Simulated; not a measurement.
# SmBa2SbO6, PBE: a self-consistent calculation at fixed positions

Program: an electronic-structure code (development build), plane waves with its own PAW datasets. The cell matches entry 1535910 of the Crystallography Open Database, at 1.038 times its volume per atom.

## Input

Lengths are in Å, energies in eV and positions fractional. Keys for the starting density, mixing and convergence are left out.

```yaml
crystal:
  lattice:
    - [0.0, 4.30506653, 4.30506653]
    - [4.30506653, 0.0, 4.30506653]
    - [4.30506653, 4.30506653, 0.0]
  atoms:
    - { symbol: Sm, position: [0.5, 0.5, 0.5] }
    - { symbol: Ba, position: [0.25, 0.25, 0.25] }
    - { symbol: Ba, position: [0.75, 0.75, 0.75] }
    - { symbol: Sb, position: [0.0, 0.0, 0.0] }
    - { symbol: O, position: [0.765, 0.235, 0.235] }
    - { symbol: O, position: [0.235, 0.765, 0.235] }
    - { symbol: O, position: [0.235, 0.765, 0.765] }
    - { symbol: O, position: [0.765, 0.235, 0.765] }
    - { symbol: O, position: [0.235, 0.235, 0.765] }
    - { symbol: O, position: [0.765, 0.765, 0.235] }
  symmetry: { detect: false, time_reversal: true }
kpoints:
  mp_grid: { grid: [4, 4, 4], shift: [0.0, 0.0, 0.0] }
magnetization:
  spin_polarized: true
scf:
  occupations: { method: fermi_dirac }
  lower_state_search: "off"
hamiltonian:
  pseudopotentials: { kind: paw }
  xc: pbe
basis:
  ecutwfc: 420
```

## Result

- Free energy: -30043.0368 eV per cell, -3004.3037 eV per atom (its zero depends on the PAW datasets)
- Energy extrapolated to zero smearing: -30042.9747 eV per cell
- Valence electrons: 87
- k-points at the start of the run: 36
- Spin: collinear
- Total spin moment of the cell: about 5.0 μB

Electrons near each atom are the smooth valence density's integral over a sphere (radii in Å: Sm 1.40, Ba 1.40, Sb 1.40, O 0.95). The spheres may overlap, only waves up to 11 Å⁻¹ are summed, and the values aren't ionic charges. The spin moments are the program's own, from other spheres that don't overlap.

| Atom | Electrons | Spin moment, μB |
|---|---|---|
| Sm 1 | 13.88 | 4.89 |
| Ba 2 | 7.34 | 0.00 |
| Ba 3 | 7.34 | 0.00 |
| Sb 4 | 13.75 | 0.00 |
| O 5 | 5.68 | -0.03 |
| O 6 | 5.69 | -0.02 |
| O 7 | 5.68 | -0.03 |
| O 8 | 5.69 | -0.02 |
| O 9 | 5.69 | -0.02 |
| O 10 | 5.69 | -0.02 |

Long-wave Fourier components of the smooth valence density, as its integral over the cell times exp(-iG·r), in electrons:

| h k l | d, Å | Re | Im |
|---|---|---|---|
| 0 0 1 | 4.971 | 2.58 | 0.00 |
| 0 1 0 | 4.971 | 2.58 | 0.00 |
| 1 0 0 | 4.971 | 2.58 | 0.00 |
| 1 1 1 | 4.971 | 2.58 | 0.00 |
| 0 1 1 | 4.305 | 22.0 | 0.00 |
| 1 0 1 | 4.305 | 22.0 | 0.00 |
| 1 1 0 | 4.305 | 22.0 | 0.00 |
| 0 1 -1 | 3.044 | 15.7 | 0.00 |
| 1 0 -1 | 3.044 | 15.7 | 0.00 |
| 1 1 2 | 3.044 | 15.7 | 0.00 |
| 1 2 1 | 3.044 | 15.7 | 0.00 |
| 1 -1 0 | 3.044 | 15.7 | 0.00 |
| 2 1 1 | 3.044 | 15.7 | 0.00 |
| 0 1 2 | 2.596 | -0.46 | 0.00 |

This state isn't known to be the ground state. An open f shell has many self-consistent states, and a run often ends in a higher one.
